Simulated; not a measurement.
# RuIn, PBE: a self-consistent calculation at fixed positions

Program: an electronic-structure code (development build), plane waves with its own PAW datasets. The cell is a known structure type with other elements put in, then strained and with its atoms displaced. It was generated, and needn't be a real material.

## Input

Lengths are in Å, energies in eV and positions fractional. Keys for the starting density, mixing and convergence are left out.

```yaml
crystal:
  lattice:
    - [3.364466, -0.010997, 0.017018]
    - [-0.010997, 3.377755, 0.00498]
    - [0.017018, 0.00498, 3.44357]
  atoms:
    - { symbol: Ru, position: [0.580376, 0.458178, 0.459842] }
    - { symbol: In, position: [0.027316, 0.031629, 0.982128] }
kpoints:
  mp_grid: { grid: [5, 5, 5], shift: [0.5, 0.5, 0.5] }
magnetization:
  spin_polarized: false
scf:
  occupations: { method: fermi_dirac }
  lower_state_search: "off"
hamiltonian:
  pseudopotentials: { kind: paw }
  xc: pbe
basis:
  ecutwfc: 420
```

## Result

- Free energy: -11475.8403 eV per cell, -5737.9201 eV per atom (its zero depends on the PAW datasets)
- Energy extrapolated to zero smearing: -11475.7892 eV per cell
- Valence electrons: 29
- k-points at the start of the run: 63
- Spin: not polarised

Electrons near each atom are the smooth valence density's integral over a sphere (radii in Å: Ru 1.40, In 1.40). The spheres may overlap, only waves up to 11 Å⁻¹ are summed, and the values aren't ionic charges.

| Atom | Electrons |
|---|---|
| Ru 1 | 14.89 |
| In 2 | 11.52 |

Long-wave Fourier components of the smooth valence density, as its integral over the cell times exp(-iG·r), in electrons:

| h k l | d, Å | Re | Im |
|---|---|---|---|
| 0 0 1 | 3.443 | -2.11 | -1.77 |
| 0 1 0 | 3.378 | -2.15 | -4.45 |
| 1 0 0 | 3.364 | -1.13 | 3.76 |
| 1 0 1 | 2.418 | 13.4 | -2.26 |
| 0 1 1 | 2.415 | 12.6 | 3.23 |
| 0 1 -1 | 2.408 | 13.3 | -1.76 |
| 1 0 -1 | 2.394 | 11.2 | -6.84 |
| 1 -1 0 | 2.392 | 11.4 | -5.05 |
| 1 1 0 | 2.376 | 12.8 | -3.93 |
| 1 -1 1 | 1.969 | -0.31 | 3.43 |
| 1 1 1 | 1.964 | -1.15 | -1.24 |
| 1 -1 -1 | 1.960 | 1.67 | 4.37 |
| 1 1 -1 | 1.947 | -0.83 | 0.51 |
| 0 0 2 | 1.722 | 7.47 | 2.94 |

This state isn't known to be the ground state.
